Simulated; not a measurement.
# Rh3Pa, r2SCANh: a self-consistent calculation at fixed positions

Program: an electronic-structure code (development build), plane waves with its own PAW datasets. The cell is a known structure type with other elements put in, then strained and with its atoms displaced. It was generated, and needn't be a real material.

## Input

Lengths are in Å, energies in eV and positions fractional. Keys for the starting density, mixing and convergence are left out.

```yaml
crystal:
  lattice:
    - [4.044402, 0.047581, -0.017728]
    - [0.047581, 4.118462, -0.013701]
    - [-0.017728, -0.013701, 4.032267]
  atoms:
    - { symbol: Rh, position: [0.020741, 0.477955, 0.488972] }
    - { symbol: Rh, position: [0.521041, 0.02604, 0.495947] }
    - { symbol: Rh, position: [0.528272, 0.457603, 0.994889] }
    - { symbol: Pa, position: [0.968741, 0.997321, 0.978433] }
kpoints:
  mp_grid: { grid: [3, 3, 3], shift: [0, 0, 0] }
magnetization:
  spin_polarized: false
scf:
  occupations: { method: fermi_dirac }
hamiltonian:
  pseudopotentials: { kind: paw }
  xc: r2scanh
basis:
  ecutwfc: 500
```

## Result

The hybrid ran on the mesh above. Its free energy and density were then corrected to a 5×5×5 mesh, by adding the change that an r2SCAN run showed between the two meshes.

- Free energy: -32902.9778 eV per cell, -8225.7444 eV per atom (its zero depends on the PAW datasets)
- Valence electrons: 64
- k-points at the start of the run: 14
- Spin: not polarised

Electrons near each atom are the smooth valence density's integral over a sphere (radii in Å: Rh 1.40, Pa 1.40). The spheres may overlap, only waves up to 11 Å⁻¹ are summed, and the values aren't ionic charges.

| Atom | Electrons |
|---|---|
| Rh 1 | 16.43 |
| Rh 2 | 16.51 |
| Rh 3 | 16.51 |
| Pa 4 | 9.90 |

Long-wave Fourier components of the smooth valence density, as its integral over the cell times exp(-iG·r), in electrons:

| h k l | d, Å | Re | Im |
|---|---|---|---|
| 0 1 0 | 4.117 | -5.53 | -7.36 |
| 1 0 0 | 4.043 | -5.87 | 3.79 |
| 0 0 1 | 4.032 | -6.00 | 0.16 |
| 1 1 0 | 2.919 | -5.79 | 4.84 |
| 0 1 -1 | 2.890 | -5.70 | -0.32 |
| 0 1 1 | 2.871 | -5.81 | 1.11 |
| 1 0 -1 | 2.868 | -5.80 | 2.87 |
| 1 -1 0 | 2.852 | -6.80 | -1.19 |
| 1 0 1 | 2.843 | -6.25 | 2.42 |
| 1 1 -1 | 2.377 | 27.6 | -2.49 |
| 1 1 1 | 2.352 | 27.1 | 0.31 |
| 1 -1 -1 | 2.330 | 25.8 | -6.36 |
| 1 -1 1 | 2.327 | 26.2 | -3.70 |
| 0 2 0 | 2.059 | 20.9 | 3.24 |

This state isn't known to be the ground state.
